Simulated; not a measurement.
# Nd4Pb2Zn10, a composed functional: a self-consistent calculation at fixed positions

Program: an electronic-structure code (development build), plane waves with its own PAW datasets. The cell is strained, with displaced atoms. It was generated, and needn't be a real material.

## Input

Lengths are in Å, energies in eV and positions fractional. Keys for the starting density, mixing and convergence are left out.

```yaml
crystal:
  lattice:
    - [4.311751, -0.031888, -0.024508]
    - [2.215306, -8.149876, -0.004231]
    - [0.050114, 0.008802, -8.818202]
  atoms:
    - { symbol: Nd, position: [0.813557, 0.388915, 0.749895] }
    - { symbol: Nd, position: [0.234735, 0.597723, 0.243981] }
    - { symbol: Nd, position: [0.994847, 0.992391, 0.997071] }
    - { symbol: Nd, position: [0.999422, 0.999608, 0.500694] }
    - { symbol: Pb, position: [0.444099, 0.102751, 0.747063] }
    - { symbol: Pb, position: [0.555421, 0.882711, 0.249314] }
    - { symbol: Zn, position: [0.181162, 0.640118, 0.897011] }
    - { symbol: Zn, position: [0.804937, 0.371534, 0.401672] }
    - { symbol: Zn, position: [0.789834, 0.378825, 0.112981] }
    - { symbol: Zn, position: [0.206277, 0.627543, 0.613243] }
    - { symbol: Zn, position: [0.343424, 0.308505, 0.985746] }
    - { symbol: Zn, position: [0.662532, 0.687375, 0.485897] }
    - { symbol: Zn, position: [0.666309, 0.69016, 0.009622] }
    - { symbol: Zn, position: [0.343123, 0.314125, 0.52464] }
    - { symbol: Zn, position: [0.59784, 0.781692, 0.755759] }
    - { symbol: Zn, position: [0.368903, 0.21595, 0.249237] }
kpoints:
  mp_grid: { grid: [4, 3, 2], shift: [0.0, 0.5, 0.0] }
magnetization:
  spin_polarized: false
scf:
  occupations: { method: fermi_dirac, width: 0.0194 }
  lower_state_search: "off"
hamiltonian:
  pseudopotentials: { kind: paw }
  xc:
    exchange: { pbe: { weight: 1.0, kappa: 0.708, mu: 0.1218 } }
    correlation: pbesol
basis:
  ecutwfc: 420
```

## Result

- Free energy: -85226.7377 eV per cell, -5326.6711 eV per atom (its zero depends on the PAW datasets)
- Energy extrapolated to zero smearing: -85226.6252 eV per cell
- Valence electrons: 204
- k-points at the start of the run: 14
- Spin: not polarised

Electrons near each atom are the smooth valence density's integral over a sphere (radii in Å: Nd 1.40, Pb 1.40, Zn 1.40). The spheres may overlap, only waves up to 11 Å⁻¹ are summed, and the values aren't ionic charges.

| Atom | Electrons |
|---|---|
| Nd 1 | 11.62 |
| Nd 2 | 11.63 |
| Nd 3 | 11.53 |
| Nd 4 | 11.53 |
| Pb 5 | 12.37 |
| Pb 6 | 12.37 |
| Zn 7 | 11.51 |
| Zn 8 | 11.47 |
| Zn 9 | 11.46 |
| Zn 10 | 11.45 |
| Zn 11 | 11.51 |
| Zn 12 | 11.53 |
| Zn 13 | 11.63 |
| Zn 14 | 11.58 |
| Zn 15 | 11.44 |
| Zn 16 | 11.34 |

Long-wave Fourier components of the smooth valence density, as its integral over the cell times exp(-iG·r), in electrons:

| h k l | d, Å | Re | Im |
|---|---|---|---|
| 0 0 1 | 8.818 | 0.68 | 1.66 |
| 0 1 0 | 8.133 | -18.9 | 1.61 |
| 0 1 -1 | 5.985 | 8.47 | 1.28 |
| 0 1 1 | 5.972 | -7.59 | 3.96 |
| 0 0 2 | 4.409 | 7.75 | -1.76 |
| 1 1 0 | 4.183 | -13.3 | -2.10 |
| 1 0 0 | 4.152 | -19.0 | -1.04 |
| 0 2 0 | 4.067 | -21.9 | 1.55 |
| 0 1 -2 | 3.880 | -5.19 | -1.73 |
| 0 1 2 | 3.873 | -10.1 | 2.69 |
| 1 1 1 | 3.795 | -4.36 | 1.15 |
| 1 0 1 | 3.773 | 3.65 | 1.49 |
| 1 1 -1 | 3.764 | 2.55 | 2.85 |
| 1 0 -1 | 3.740 | -3.00 | -1.55 |

This state isn't known to be the ground state.
